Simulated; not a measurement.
# Li2SnSeO6, PBE0: a self-consistent calculation at fixed positions

Program: an electronic-structure code (development build), plane waves with its own PAW datasets. The cell is a known structure type with other elements put in, at an estimated volume. It was generated, and needn't be a real material.

## Input

Lengths are in Å, energies in eV and positions fractional. Keys for the starting density, mixing and convergence are left out.

```yaml
crystal:
  lattice:
    - [2.510601, 4.348486, 0.0]
    - [-2.510601, 4.348486, 0.0]
    - [0.0, -2.89899, 4.802434]
  atoms:
    - { symbol: Li, position: [0.30167, 0.30167, 0.90501] }
    - { symbol: Li, position: [0.03233, 0.03233, 0.09699] }
    - { symbol: Sn, position: [0.50701, 0.50701, 0.52103] }
    - { symbol: Se, position: [0.82695, 0.82695, 0.48085] }
    - { symbol: O, position: [0.873, 0.617, 0.725] }
    - { symbol: O, position: [0.235, 0.873, 0.725] }
    - { symbol: O, position: [0.617, 0.235, 0.725] }
    - { symbol: O, position: [0.103, 0.455, 0.275] }
    - { symbol: O, position: [0.717, 0.103, 0.275] }
    - { symbol: O, position: [0.455, 0.717, 0.275] }
kpoints:
  mp_grid: { grid: [3, 3, 2], shift: [0, 0, 0] }
magnetization:
  spin_polarized: false
scf:
  occupations: { method: fermi_dirac }
hamiltonian:
  pseudopotentials: { kind: paw }
  xc: pbe0
basis:
  ecutwfc: 420
```

## Result

The hybrid ran on the mesh above. Its free energy and density were then corrected to a 4×4×4 mesh, by adding the change that a PBE run showed between the two meshes.

- Free energy: -15307.3944 eV per cell, -1530.7394 eV per atom (its zero depends on the PAW datasets)
- Valence electrons: 72
- k-points at the start of the run: 10
- Spin: not polarised

Electrons near each atom are the smooth valence density's integral over a sphere (radii in Å: Li 1.40, Sn 1.40, Se 1.40, O 0.95). The spheres may overlap, only waves up to 11 Å⁻¹ are summed, and the values aren't ionic charges.

| Atom | Electrons |
|---|---|
| Li 1 | 3.03 |
| Li 2 | 3.07 |
| Sn 3 | 13.92 |
| Se 4 | 16.05 |
| O 5 | 5.79 |
| O 6 | 5.79 |
| O 7 | 5.79 |
| O 8 | 5.76 |
| O 9 | 5.76 |
| O 10 | 5.76 |

Long-wave Fourier components of the smooth valence density, as its integral over the cell times exp(-iG·r), in electrons:

| h k l | d, Å | Re | Im |
|---|---|---|---|
| 0 0 1 | 4.802 | -24.9 | -0.13 |
| 0 1 0 | 4.163 | -4.45 | 11.4 |
| 1 0 0 | 4.163 | -4.45 | 11.4 |
| 1 1 -1 | 4.163 | -4.45 | -11.4 |
| 1 0 -1 | 3.723 | 4.64 | -11.7 |
| 1 1 0 | 3.723 | 4.64 | 11.7 |
| 0 1 -1 | 3.723 | 4.64 | -11.7 |
| 0 1 1 | 2.774 | 4.65 | -12.2 |
| 1 0 1 | 2.774 | 4.65 | -12.2 |
| 1 1 -2 | 2.774 | 4.65 | 12.2 |
| 1 2 -1 | 2.511 | 8.36 | 0.07 |
| 1 -1 0 | 2.511 | 8.36 | 0.07 |
| 2 1 -1 | 2.511 | 8.36 | -0.07 |
| 0 1 -2 | 2.402 | -0.56 | 5.40 |

This state isn't known to be the ground state.
